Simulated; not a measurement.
# BiCs2Sb2, r2SCAN: a self-consistent calculation at fixed positions

Program: an electronic-structure code (development build), plane waves with its own PAW datasets. The cell is a known structure type with other elements put in, at an estimated volume. It was generated, and needn't be a real material.

## Input

Lengths are in Å, energies in eV and positions fractional. Keys for the starting density, mixing and convergence are left out.

```yaml
crystal:
  lattice:
    - [-2.503525, 4.007537, 5.160724]
    - [5.007049, 0.0, 0.0]
    - [2.503525, 4.007537, -5.160724]
  atoms:
    - { symbol: Bi, position: [0.0, 0.0, 0.0] }
    - { symbol: Cs, position: [0.72021, 0.22021, 0.27979] }
    - { symbol: Cs, position: [0.27979, 0.77979, 0.72021] }
    - { symbol: Sb, position: [0.7016, 0.5, 0.7016] }
    - { symbol: Sb, position: [0.2984, 0.5, 0.2984] }
kpoints:
  mp_grid: { grid: [3, 4, 3], shift: [0.5, 0.5, 0.5] }
magnetization:
  spin_polarized: false
scf:
  occupations: { method: methfessel_paxton, width: 0.0324 }
  lower_state_search: "off"
hamiltonian:
  pseudopotentials: { kind: paw }
  xc: r2scan
basis:
  ecutwfc: 500
```

## Result

- Free energy: -36781.9850 eV per cell, -7356.3970 eV per atom (its zero depends on the PAW datasets)
- Energy extrapolated to zero smearing: -36781.9848 eV per cell
- Valence electrons: 63
- k-points at the start of the run: 12
- Spin: not polarised

Electrons near each atom are the smooth valence density's integral over a sphere (radii in Å: Bi 1.40, Cs 1.40, Sb 1.40). The spheres may overlap, only waves up to 11 Å⁻¹ are summed, and the values aren't ionic charges.

| Atom | Electrons |
|---|---|
| Bi 1 | 12.71 |
| Cs 2 | 6.72 |
| Cs 3 | 6.72 |
| Sb 4 | 12.98 |
| Sb 5 | 12.98 |

Long-wave Fourier components of the smooth valence density, as its integral over the cell times exp(-iG·r), in electrons:

| h k l | d, Å | Re | Im |
|---|---|---|---|
| 0 0 1 | 6.330 | 2.38 | 0.00 |
| 1 0 0 | 6.330 | 2.38 | 0.00 |
| 1 0 -1 | 5.161 | 25.1 | 0.00 |
| 0 1 0 | 4.505 | -10.2 | 0.00 |
| 1 -1 -1 | 4.505 | -10.2 | 0.00 |
| 0 1 1 | 4.247 | 7.42 | 0.00 |
| 1 -1 0 | 4.247 | 7.42 | 0.00 |
| 1 0 1 | 4.008 | 1.62 | 0.00 |
| 0 1 -1 | 3.279 | 20.8 | 0.00 |
| 1 1 0 | 3.279 | 20.8 | 0.00 |
| 1 -1 -2 | 3.279 | 20.8 | 0.00 |
| 2 -1 -1 | 3.279 | 20.8 | 0.00 |
| 0 0 2 | 3.165 | -13.1 | 0.00 |
| 2 0 0 | 3.165 | -13.1 | 0.00 |

This state isn't known to be the ground state.
